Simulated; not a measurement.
# F6CrCs2, r2SCAN +U: a self-consistent calculation at fixed positions

Program: an electronic-structure code (development build), plane waves with its own PAW datasets. The cell is a slab in vacuum. It was generated, and needn't be a real material.

## Input

Lengths are in Å, energies in eV and positions fractional. Keys for the starting density, mixing and convergence are left out.

```yaml
crystal:
  lattice:
    - [6.373613, 0.0, 0.0]
    - [-3.152941, 5.498483, 0.0]
    - [0.0, 0.0, 17.497865]
  atoms:
    - { symbol: F, position: [0.060538, 0.966915, 0.199623] }
    - { symbol: F, position: [0.426449, 0.934716, 0.1999] }
    - { symbol: F, position: [0.310718, 0.715469, 0.084882] }
    - { symbol: F, position: [0.892252, 0.727789, 0.092145] }
    - { symbol: F, position: [0.284121, 0.05265, 0.090803] }
    - { symbol: F, position: [0.043967, 0.551351, 0.205798] }
    - { symbol: Cr, position: [0.131804, 0.81434, 0.151112] }
    - { symbol: Cs, position: [0.476543, 0.4548, 0.223138] }
    - { symbol: Cs, position: [0.829212, 0.167277, 0.069632] }
kpoints:
  mp_grid: { grid: [3, 4, 1], shift: [0.0, 0.0, 0.0] }
magnetization:
  spin_polarized: true
scf:
  occupations: { method: fermi_dirac }
hamiltonian:
  pseudopotentials: { kind: paw }
  xc: r2scan
  hubbard:
    projectors: all-electron-ortho-atomic
    sites: [{ species: Cr, l: d, u_eff: 6.02 }]
basis:
  ecutwfc: 500
```

## Result

- Free energy: -19614.9798 eV per cell, -2179.4422 eV per atom (its zero depends on the PAW datasets)
- Energy extrapolated to zero smearing: -19614.9798 eV per cell
- Valence electrons: 74
- k-points at the start of the run: 7
- Spin: collinear
- Total spin moment of the cell: about 2.0 μB

Electrons near each atom are the smooth valence density's integral over a sphere (radii in Å: F 0.96, Cr 1.40, Cs 1.40). The spheres may overlap, only waves up to 11 Å⁻¹ are summed, and the values aren't ionic charges. The spin moments are the program's own, from other spheres that don't overlap.

| Atom | Electrons | Spin moment, μB |
|---|---|---|
| F 1 | 7.02 | 0.01 |
| F 2 | 6.78 | 0.01 |
| F 3 | 6.75 | -0.02 |
| F 4 | 6.85 | 0.04 |
| F 5 | 6.84 | -0.01 |
| F 6 | 6.79 | -0.01 |
| Cr 7 | 17.48 | 1.37 |
| Cs 8 | 6.67 | 0.00 |
| Cs 9 | 6.67 | 0.00 |

Eigenvalues of the Hubbard occupation matrices (spin up; spin down):

- Cr 7 3d: 0.24 0.31 0.36 0.96 0.97; 0.13 0.14 0.18 0.28 0.30

Long-wave Fourier components of the smooth valence density, as its integral over the cell times exp(-iG·r), in electrons:

| h k l | d, Å | Re | Im |
|---|---|---|---|
| 0 0 1 | 17.498 | 41.3 | -54.4 |
| 0 0 2 | 8.749 | -14.5 | -51.2 |
| 0 0 3 | 5.833 | -30.9 | -11.7 |
| 1 0 0 | 5.529 | 12.5 | -20.0 |
| 1 -1 0 | 5.500 | -11.3 | -19.1 |
| 0 1 0 | 5.498 | 12.0 | 20.9 |
| 1 0 1 | 5.272 | -7.90 | -18.6 |
| 1 0 -1 | 5.272 | 25.7 | -1.15 |
| 1 -1 1 | 5.247 | -24.0 | -2.53 |
| 1 -1 -1 | 5.247 | 7.96 | -17.5 |
| 0 1 1 | 5.246 | 26.1 | 5.02 |
| 0 1 -1 | 5.246 | -6.60 | 19.7 |
| 1 0 2 | 4.674 | -16.4 | -3.66 |
| 1 0 -2 | 4.674 | 15.0 | 20.2 |

This state isn't known to be the ground state.
